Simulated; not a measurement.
# In2N2, a composed functional: a self-consistent calculation at fixed positions

Program: an electronic-structure code (development build), plane waves with its own PAW datasets. The cell is strained, with displaced atoms. It was generated, and needn't be a real material.

## Input

Lengths are in Å, energies in eV and positions fractional. Keys for the starting density, mixing and convergence are left out.

```yaml
crystal:
  lattice:
    - [-2.249311, 0.008555, 2.251712]
    - [2.250895, -0.005966, 2.253295]
    - [-0.014521, 4.468422, 0.002589]
  atoms:
    - { symbol: In, position: [0.984931, 0.964912, 0.524053] }
    - { symbol: In, position: [0.472514, 0.473904, 0.998821] }
    - { symbol: "N", position: [0.98517, 0.003624, 0.984928] }
    - { symbol: "N", position: [0.475564, 0.510473, 0.488635] }
kpoints:
  mp_grid: { grid: [4, 4, 3], shift: [0, 0, 0] }
magnetization:
  spin_polarized: false
scf:
  occupations: { method: fermi_dirac, width: 0.1364 }
hamiltonian:
  pseudopotentials: { kind: paw }
  xc: { preset: r2scan0, exx: 0.32 }
basis:
  ecutwfc: 500
```

## Result

The hybrid ran on the mesh above. Its free energy and density were then corrected to a 6×6×4 mesh, by adding the change that an r2SCAN run showed between the two meshes.

- Free energy: -11991.1202 eV per cell, -2997.7801 eV per atom (its zero depends on the PAW datasets)
- Valence electrons: 36
- k-points at the start of the run: 26
- Spin: not polarised

Electrons near each atom are the smooth valence density's integral over a sphere (radii in Å: In 1.40, N 1.02). The spheres may overlap, only waves up to 11 Å⁻¹ are summed, and the values aren't ionic charges.

| Atom | Electrons |
|---|---|
| In 1 | 11.86 |
| In 2 | 11.79 |
| N 3 | 5.07 |
| N 4 | 5.05 |

Long-wave Fourier components of the smooth valence density, as the integral over the cell of the density times exp(-iG·r), in electrons:

| h k l | d, Å | Re | Im |
|---|---|---|---|
| 0 0 1 | 4.468 | 0.10 | 1.65 |
| 0 1 0 | 3.185 | -0.07 | 0.60 |
| 1 0 0 | 3.183 | 0.11 | -0.84 |
| 1 0 1 | 2.599 | -7.05 | 0.46 |
| 0 1 -1 | 2.598 | -6.56 | -4.23 |
| 0 1 1 | 2.589 | -6.91 | -1.35 |
| 1 0 -1 | 2.586 | -6.73 | -2.44 |
| 1 1 0 | 2.252 | 15.9 | 4.04 |
| 1 -1 0 | 2.250 | 16.3 | 0.20 |
| 0 0 2 | 2.234 | 16.0 | -0.75 |
| 1 -1 1 | 2.015 | 0.23 | 1.27 |
| 1 1 1 | 2.012 | -0.22 | 0.88 |
| 1 1 -1 | 2.010 | 0.27 | -0.72 |
| 1 -1 -1 | 2.004 | 0.03 | -0.40 |

This state isn't known to be the ground state.
